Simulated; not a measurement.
# PdRhF6, LDA: a self-consistent calculation at fixed positions

Program: an electronic-structure code (development build), plane waves with its own PAW datasets. The cell is a known structure type with other elements put in, then strained and with its atoms displaced. It was generated, and needn't be a real material.

## Input

Lengths are in Å, energies in eV and positions fractional. Keys for the starting density, mixing and convergence are left out.

```yaml
crystal:
  lattice:
    - [4.801994, 0.155593, 0.06359]
    - [-2.26625, 4.442581, -0.120626]
    - [-0.029599, -3.110739, 4.825076]
  atoms:
    - { symbol: Pd, position: [0.991818, 0.015964, 0.017926], spin: 1, spin_axis: [1.0, 0.0, 0.0] }
    - { symbol: Rh, position: [0.514906, 0.041427, 0.513463], spin: 1, spin_axis: [-0.5, 0.86602, 0.0] }
    - { symbol: F, position: [0.290991, 0.169438, 0.735472] }
    - { symbol: F, position: [0.596044, 0.860912, 0.745762] }
    - { symbol: F, position: [0.894045, 0.45756, 0.74066] }
    - { symbol: F, position: [0.728245, 0.81674, 0.251216] }
    - { symbol: F, position: [0.412111, 0.145564, 0.280321] }
    - { symbol: F, position: [0.121231, 0.529752, 0.279684] }
kpoints:
  mp_grid: { grid: [4, 5, 4], shift: [0.5, 0.0, 0.0] }
magnetization:
  noncollinear: true
  spin_orbit: false
scf:
  occupations: { method: fermi_dirac }
hamiltonian:
  pseudopotentials: { kind: paw }
  xc: lda
basis:
  ecutwfc: 420
```

## Result

- Free energy: -17878.5662 eV per cell, -2234.8208 eV per atom (its zero depends on the PAW datasets)
- Energy extrapolated to zero smearing: -17878.4747 eV per cell
- Valence electrons: 77
- k-points at the start of the run: 40
- Spin: spinor wavefunctions
- Total spin moment of the cell: about (0.9, 0.2, 0.0) μB

Electrons near each atom are the smooth valence density's integral over a sphere (radii in Å: Pd 1.40, Rh 1.40, F 0.96). The spheres may overlap, only waves up to 11 Å⁻¹ are summed, and the values aren't ionic charges. The spin moments are the program's own, under a smooth weight round each atom that overlaps its neighbours', so an atom can show some of a neighbour's spin and they needn't add up to the total.

| Atom | Electrons | Spin moment (x, y, z), μB |
|---|---|---|
| Pd 1 | 17.08 | 0.54, 0.12, 0.00 |
| Rh 2 | 17.51 | 0.06, 0.01, 0.00 |
| F 3 | 6.78 | 0.04, 0.01, 0.00 |
| F 4 | 6.64 | 0.06, 0.01, 0.00 |
| F 5 | 6.69 | 0.04, 0.01, 0.00 |
| F 6 | 6.64 | 0.10, 0.02, 0.00 |
| F 7 | 6.74 | 0.04, 0.01, 0.00 |
| F 8 | 6.66 | 0.06, 0.01, 0.00 |

Long-wave Fourier components of the smooth valence density, as its integral over the cell times exp(-iG·r), in electrons:

| h k l | d, Å | Re | Im |
|---|---|---|---|
| 0 0 1 | 4.762 | -2.49 | -0.35 |
| 0 1 -1 | 4.353 | -2.60 | 2.79 |
| 1 0 0 | 4.166 | -2.26 | 1.90 |
| 1 -1 0 | 3.921 | -1.19 | 0.00 |
| 0 1 0 | 3.745 | 25.9 | -4.75 |
| 1 0 -1 | 3.705 | 27.5 | 3.77 |
| 1 -1 1 | 3.642 | 26.7 | 1.05 |
| 0 1 -2 | 2.858 | 19.4 | 1.18 |
| 1 0 1 | 2.767 | 18.3 | -1.25 |
| 1 -1 -1 | 2.645 | 18.9 | 6.81 |
| 1 1 -1 | 2.623 | 7.75 | -2.20 |
| 1 -2 1 | 2.478 | 2.46 | 5.94 |
| 1 -1 2 | 2.397 | 2.65 | -2.47 |
| 2 -1 0 | 2.397 | 3.04 | 4.24 |

This state isn't known to be the ground state.
